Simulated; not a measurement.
# H4, B3LYP: a self-consistent calculation at fixed positions

Program: an electronic-structure code (development build), plane waves with its own PAW datasets. The cell is strained, with displaced atoms. It was generated, and needn't be a real material.

## Input

Lengths are in Å, energies in eV and positions fractional. Keys for the starting density, mixing and convergence are left out.

```yaml
crystal:
  lattice:
    - [5.03395, 0.02551, -0.143802]
    - [0.02551, 5.230284, -0.026559]
    - [-0.143802, -0.026559, 5.197044]
  atoms:
    - { symbol: H, position: [0.961945, 0.012353, 0.981952] }
    - { symbol: H, position: [0.503924, 0.989852, 0.509715] }
    - { symbol: H, position: [0.50765, 0.481481, 0.006765] }
    - { symbol: H, position: [0.037247, 0.419874, 0.423936] }
kpoints:
  mp_grid: { grid: [3, 2, 2], shift: [0, 0, 0] }
magnetization:
  spin_polarized: false
scf:
  occupations: { method: fermi_dirac, width: 0.0149 }
hamiltonian:
  pseudopotentials: { kind: paw }
  xc: b3lyp
basis:
  ecutwfc: 420
```

## Result

The hybrid ran on the mesh above. Its free energy and density were then corrected to a 4×4×4 mesh, by adding the change that a BLYP run showed between the two meshes.

- Free energy: -50.9647 eV per cell, -12.7412 eV per atom (its zero depends on the PAW datasets)
- Valence electrons: 4
- k-points at the start of the run: 8
- Spin: not polarised

Electrons near each atom are the smooth valence density's integral over a sphere (radii in Å: H 0.66). The spheres may overlap, only waves up to 11 Å⁻¹ are summed, and the values aren't ionic charges.

| Atom | Electrons |
|---|---|
| H 1 | 0.38 |
| H 2 | 0.38 |
| H 3 | 0.38 |
| H 4 | 0.38 |

Long-wave Fourier components of the smooth valence density, as its integral over the cell times exp(-iG·r), in electrons:

| h k l | d, Å | Re | Im |
|---|---|---|---|
| 0 1 0 | 5.230 | 0.11 | -0.51 |
| 0 0 1 | 5.191 | 0.09 | -0.27 |
| 1 0 0 | 5.028 | -0.05 | 0.07 |
| 1 0 -1 | 3.717 | 0.18 | 0.56 |
| 0 1 -1 | 3.702 | 0.00 | -0.30 |
| 0 1 1 | 3.666 | -0.32 | 0.53 |
| 1 1 0 | 3.642 | 0.01 | -0.05 |
| 1 -1 0 | 3.607 | 0.13 | 0.59 |
| 1 0 1 | 3.514 | -0.04 | 0.07 |
| 1 1 -1 | 3.050 | 2.04 | 0.03 |
| 1 -1 -1 | 3.010 | 1.63 | -0.42 |
| 1 1 1 | 2.917 | 1.77 | 0.46 |
| 1 -1 1 | 2.917 | 1.84 | -0.10 |
| 0 2 0 | 2.615 | 1.46 | 0.44 |

This state isn't known to be the ground state.
